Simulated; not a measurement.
# B2Co2NiY, a composed functional: a self-consistent calculation at fixed positions

Program: an electronic-structure code (development build), plane waves with its own PAW datasets. The cell is a crystal's, with a point defect. It was generated, and needn't be a real material.

## Input

Lengths are in Å, energies in eV and positions fractional. Keys for the starting density, mixing and convergence are left out.

```yaml
crystal:
  lattice:
    - [2.553607, 4.453052, -0.014127]
    - [-2.566033, 4.460226, -0.018475]
    - [0.002619, -0.01134, 3.142955]
  atoms:
    - { symbol: B, position: [0.334283, 0.322736, 0.002186] }
    - { symbol: B, position: [0.672678, 0.671472, 0.996771] }
    - { symbol: Co, position: [0.499467, 0.498944, 0.501295] }
    - { symbol: Co, position: [0.492329, 0.00565, 0.501616] }
    - { symbol: Ni, position: [0.988836, 0.50266, 0.496616] }
    - { symbol: "Y", position: [0.002119, 0.995091, 0.011492] }
kpoints:
  mp_grid: { grid: [2, 2, 3], shift: [0, 0, 0] }
magnetization:
  spin_polarized: false
scf:
  occupations: { method: fermi_dirac }
hamiltonian:
  pseudopotentials: { kind: paw }
  xc:
    exchange: hjs_pbesol
    correlation: pbesol
    exx: { coeff: 0.272, omega: 0.188 }
basis:
  ecutwfc: 420
```

## Result

The hybrid ran on the mesh above. Its free energy and density were then corrected to a 4×4×6 mesh, by adding the change that a PBEsol run showed between the two meshes.

- Free energy: -20138.7997 eV per cell, -3356.4666 eV per atom (its zero depends on the PAW datasets)
- Valence electrons: 69
- k-points at the start of the run: 8
- Spin: not polarised

Electrons near each atom are the smooth valence density's integral over a sphere (radii in Å: B 1.15, Co 1.39, Ni 1.38, Y 1.40). The spheres may overlap, only waves up to 11 Å⁻¹ are summed, and the values aren't ionic charges.

| Atom | Electrons |
|---|---|
| B 1 | 2.75 |
| B 2 | 2.76 |
| Co 3 | 17.11 |
| Co 4 | 17.23 |
| Ni 5 | 18.22 |
| Y 6 | 8.96 |

Long-wave Fourier components of the smooth valence density, as its integral over the cell times exp(-iG·r), in electrons:

| h k l | d, Å | Re | Im |
|---|---|---|---|
| 1 1 0 | 4.457 | -10.6 | -0.74 |
| 0 1 0 | 4.445 | -10.2 | -0.17 |
| 1 0 0 | 4.434 | -8.29 | 0.29 |
| 0 0 1 | 3.143 | -31.5 | -0.45 |
| 1 1 -1 | 2.577 | 15.7 | 0.86 |
| 1 2 0 | 2.573 | -4.42 | 0.77 |
| 0 1 -1 | 2.572 | 15.9 | 0.42 |
| 1 0 -1 | 2.567 | 13.9 | 0.47 |
| 2 1 0 | 2.567 | -6.44 | -1.05 |
| 1 0 1 | 2.562 | 13.9 | -1.12 |
| 0 1 1 | 2.560 | 15.9 | 0.37 |
| 1 -1 0 | 2.560 | -6.36 | -2.38 |
| 1 1 1 | 2.560 | 15.7 | 0.71 |
| 2 2 0 | 2.228 | 35.0 | 1.81 |

This state isn't known to be the ground state.
